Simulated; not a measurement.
# HfO2S2LaK, PBE: a self-consistent calculation at fixed positions

Program: an electronic-structure code (development build), plane waves with its own PAW datasets. The cell is a stack of two films. It was generated, and needn't be a real material.

## Input

Lengths are in Å, energies in eV and positions fractional. Keys for the starting density, mixing and convergence are left out.

```yaml
crystal:
  lattice:
    - [4.005343, -0.001697, 0.004292]
    - [2.004138, -3.47095, -0.001103]
    - [0.012541, 0.010963, 11.712873]
  atoms:
    - { symbol: Hf, position: [0.369144, 0.628931, 0.107226] }
    - { symbol: O, position: [0.721916, 0.942191, 0.163396] }
    - { symbol: O, position: [0.030756, 0.268676, 0.053636] }
    - { symbol: S, position: [0.090763, 0.860304, 0.489755] }
    - { symbol: S, position: [0.749159, 0.552143, 0.919957] }
    - { symbol: La, position: [0.749139, 0.542894, 0.33412] }
    - { symbol: K, position: [0.423796, 0.199621, 0.705377] }
kpoints:
  mp_grid: { grid: [5, 5, 2], shift: [0.0, 0.0, 0.5] }
magnetization:
  spin_polarized: false
scf:
  occupations: { method: fermi_dirac }
  lower_state_search: "off"
hamiltonian:
  pseudopotentials: { kind: paw }
  xc: pbe
basis:
  ecutwfc: 420
```

## Result

- Free energy: -26453.2476 eV per cell, -3779.0354 eV per atom (its zero depends on the PAW datasets)
- Energy extrapolated to zero smearing: -26453.1520 eV per cell
- Valence electrons: 70
- k-points at the start of the run: 25
- Spin: not polarised

Electrons near each atom are the smooth valence density's integral over a sphere (radii in Å: Hf 1.40, O 0.95, S 1.32, La 1.40, K 1.40). The spheres may overlap, only waves up to 11 Å⁻¹ are summed, and the values aren't ionic charges.

| Atom | Electrons |
|---|---|
| Hf 1 | 23.73 |
| O 2 | 5.59 |
| O 3 | 5.60 |
| S 4 | 5.29 |
| S 5 | 5.28 |
| La 6 | 8.26 |
| K 7 | 7.81 |

Long-wave Fourier components of the smooth valence density, as its integral over the cell times exp(-iG·r), in electrons:

| h k l | d, Å | Re | Im |
|---|---|---|---|
| 0 0 1 | 11.713 | 20.1 | -20.9 |
| 0 0 2 | 5.856 | 4.26 | -22.7 |
| 0 0 3 | 3.904 | -4.51 | -23.5 |
| 1 1 0 | 3.470 | 11.8 | -3.01 |
| 0 1 0 | 3.470 | -12.9 | 10.3 |
| 1 0 0 | 3.468 | -11.3 | -6.12 |
| 0 1 -1 | 3.329 | -25.0 | -2.19 |
| 1 1 1 | 3.328 | 5.55 | -16.5 |
| 1 0 1 | 3.328 | -7.08 | -4.04 |
| 1 1 -1 | 3.326 | 13.7 | 8.18 |
| 0 1 1 | 3.325 | 3.42 | 14.6 |
| 1 0 -1 | 3.323 | -7.48 | -8.39 |
| 0 1 -2 | 2.988 | -10.3 | 2.43 |
| 1 0 2 | 2.988 | -8.58 | 6.58 |

This state isn't known to be the ground state.
